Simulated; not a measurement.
# Ta8Co4, a composed functional: a self-consistent calculation at fixed positions

Program: an electronic-structure code (development build), plane waves with its own PAW datasets. The cell matches entry 1540918 of the Crystallography Open Database, at 1.026 times its volume per atom.

## Input

Lengths are in Å, energies in eV and positions fractional. Keys for the starting density, mixing and convergence are left out.

```yaml
crystal:
  lattice:
    - [5.204997, 0.0, 0.0]
    - [-2.602499, 4.507663, 0.0]
    - [0.0, 0.0, 10.387807]
  atoms:
    - { symbol: Ta, position: [0.333, 0.0, 0.0] }
    - { symbol: Ta, position: [0.667, 0.667, 0.0] }
    - { symbol: Ta, position: [0.0, 0.333, 0.0] }
    - { symbol: Ta, position: [0.667, 0.0, 0.5] }
    - { symbol: Ta, position: [0.333, 0.333, 0.5] }
    - { symbol: Ta, position: [0.0, 0.667, 0.5] }
    - { symbol: Ta, position: [0.0, 0.0, 0.25] }
    - { symbol: Ta, position: [0.0, 0.0, 0.75] }
    - { symbol: Co, position: [0.3333, 0.6667, 0.25] }
    - { symbol: Co, position: [0.3334, 0.6667, 0.75] }
    - { symbol: Co, position: [0.6667, 0.3333, 0.25] }
    - { symbol: Co, position: [0.6667, 0.3334, 0.75] }
kpoints:
  mp_grid: { grid: [4, 4, 2], shift: [0.0, 0.0, 0.0] }
magnetization:
  spin_polarized: false
scf:
  occupations: { method: fermi_dirac }
  lower_state_search: "off"
hamiltonian:
  pseudopotentials: { kind: paw }
  xc:
    exchange: { pbe: { weight: 1.0, kappa: 1.069, mu: 0.2732 } }
    correlation: { pbe: { weight: 1.0, beta: 0.0511 } }
basis:
  ecutwfc: 420
```

## Result

- Free energy: -100816.9886 eV per cell, -8401.4157 eV per atom (its zero depends on the PAW datasets)
- Energy extrapolated to zero smearing: -100816.6240 eV per cell
- Valence electrons: 172
- k-points at the start of the run: 14
- Spin: not polarised

Electrons near each atom are the smooth valence density's integral over a sphere (radii in Å: Ta 1.40, Co 1.39). The spheres may overlap, only waves up to 11 Å⁻¹ are summed, and the values aren't ionic charges.

| Atom | Electrons |
|---|---|
| Ta 1 | 11.00 |
| Ta 2 | 11.00 |
| Ta 3 | 11.00 |
| Ta 4 | 11.00 |
| Ta 5 | 11.00 |
| Ta 6 | 11.00 |
| Ta 7 | 10.80 |
| Ta 8 | 10.80 |
| Co 9 | 16.20 |
| Co 10 | 16.20 |
| Co 11 | 16.20 |
| Co 12 | 16.20 |

Long-wave Fourier components of the smooth valence density, as its integral over the cell times exp(-iG·r), in electrons:

| h k l | d, Å | Re | Im |
|---|---|---|---|
| 0 0 2 | 5.194 | -20.5 | 0.00 |
| 0 1 0 | 4.508 | -10.7 | 0.00 |
| 1 0 0 | 4.508 | -10.7 | 0.00 |
| 1 -1 0 | 4.508 | -10.7 | 0.00 |
| 0 1 2 | 3.404 | 12.1 | 0.00 |
| 0 1 -2 | 3.404 | 12.1 | 0.00 |
| 1 0 2 | 3.404 | 12.1 | 0.00 |
| 1 0 -2 | 3.404 | 12.1 | 0.00 |
| 1 -1 2 | 3.404 | 12.1 | 0.00 |
| 1 -1 -2 | 3.404 | 12.1 | 0.00 |
| 1 1 0 | 2.603 | 41.1 | -0.01 |
| 1 -2 0 | 2.603 | 41.1 | 0.01 |
| 2 -1 0 | 2.603 | 41.1 | -0.01 |
| 0 0 4 | 2.597 | 89.4 | 0.00 |

This state isn't known to be the ground state.
